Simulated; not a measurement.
# TmGeS4Li2, PBE +U: a self-consistent calculation at fixed positions

Program: an electronic-structure code (development build), plane waves with its own PAW datasets. The cell is a known structure type with other elements put in, at an estimated volume. It was generated, and needn't be a real material.

## Input

Lengths are in Å, energies in eV and positions fractional. Keys for the starting density, mixing and convergence are left out.

```yaml
crystal:
  lattice:
    - [-3.25198143, 3.25198143, 3.82404868]
    - [3.25198143, -3.25198143, 3.82404868]
    - [3.25198143, 3.25198143, -3.82404868]
  atoms:
    - { symbol: Tm, position: [0.0, 0.0, 0.0] }
    - { symbol: Ge, position: [0.5, 0.5, 0.0] }
    - { symbol: S, position: [0.46722, 0.46722, 0.60724] }
    - { symbol: S, position: [0.53278, 0.14002, 0.0] }
    - { symbol: S, position: [0.85998, 0.85998, 0.39276] }
    - { symbol: S, position: [0.14002, 0.53278, 0.0] }
    - { symbol: Li, position: [0.75, 0.25, 0.5] }
    - { symbol: Li, position: [0.25, 0.75, 0.5] }
kpoints:
  mp_grid: { grid: [4, 4, 4], shift: [0.5, 0.5, 0.5] }
magnetization:
  spin_polarized: true
scf:
  occupations: { method: fermi_dirac }
hamiltonian:
  pseudopotentials: { kind: paw }
  xc: pbe
  hubbard: { projectors: atomic, sites: [{ species: Tm, l: f, u_eff: 5.07 }] }
basis:
  ecutwfc: 420
```

## Result

- Free energy: -21233.3150 eV per cell, -2654.1644 eV per atom (its zero depends on the PAW datasets)
- Energy extrapolated to zero smearing: -21233.3148 eV per cell
- Valence electrons: 67
- k-points at the start of the run: 11
- Spin: collinear
- Total spin moment of the cell: about 1.0 μB

Electrons near each atom are the smooth valence density's integral over a sphere (radii in Å: Tm 1.40, Ge 1.40, S 1.32, Li 1.40). The spheres may overlap, only waves up to 11 Å⁻¹ are summed, and the values aren't ionic charges. The spin moments are the program's own, from other spheres that don't overlap.

| Atom | Electrons | Spin moment, μB |
|---|---|---|
| Tm 1 | 20.79 | 1.01 |
| Ge 2 | 13.48 | 0.00 |
| S 3 | 5.43 | 0.00 |
| S 4 | 5.43 | 0.00 |
| S 5 | 5.43 | 0.00 |
| S 6 | 5.43 | 0.00 |
| Li 7 | 2.89 | 0.00 |
| Li 8 | 2.89 | 0.00 |

Eigenvalues of the Hubbard occupation matrices (spin up; spin down):

- Tm 1 4f: 1.00 1.00 1.00 1.00 1.00 1.00 1.00; 0.00 0.99 0.99 0.99 1.00 1.00 1.00

Long-wave Fourier components of the smooth valence density, as its integral over the cell times exp(-iG·r), in electrons:

| h k l | d, Å | Re | Im |
|---|---|---|---|
| 0 1 0 | 4.955 | 4.57 | 0.00 |
| 0 1 -1 | 4.955 | 4.57 | 0.00 |
| 1 0 0 | 4.955 | 4.57 | 0.00 |
| 1 0 -1 | 4.955 | 4.57 | 0.00 |
| 1 -1 0 | 4.599 | 27.9 | 0.00 |
| 0 0 1 | 4.599 | 27.9 | 0.00 |
| 1 1 -1 | 3.824 | 17.4 | 0.00 |
| 1 -1 1 | 3.252 | 20.9 | 0.00 |
| 1 -1 -1 | 3.252 | 20.9 | 0.00 |
| 0 2 -1 | 2.940 | 28.4 | -8.18 |
| 1 1 0 | 2.940 | 28.4 | 8.18 |
| 1 1 -2 | 2.940 | 28.4 | 8.18 |
| 2 0 -1 | 2.940 | 28.4 | -8.18 |
| 1 -2 0 | 2.719 | 7.17 | -4.57 |

This state isn't known to be the ground state. An open f shell has many self-consistent states, and a run often ends in a higher one.
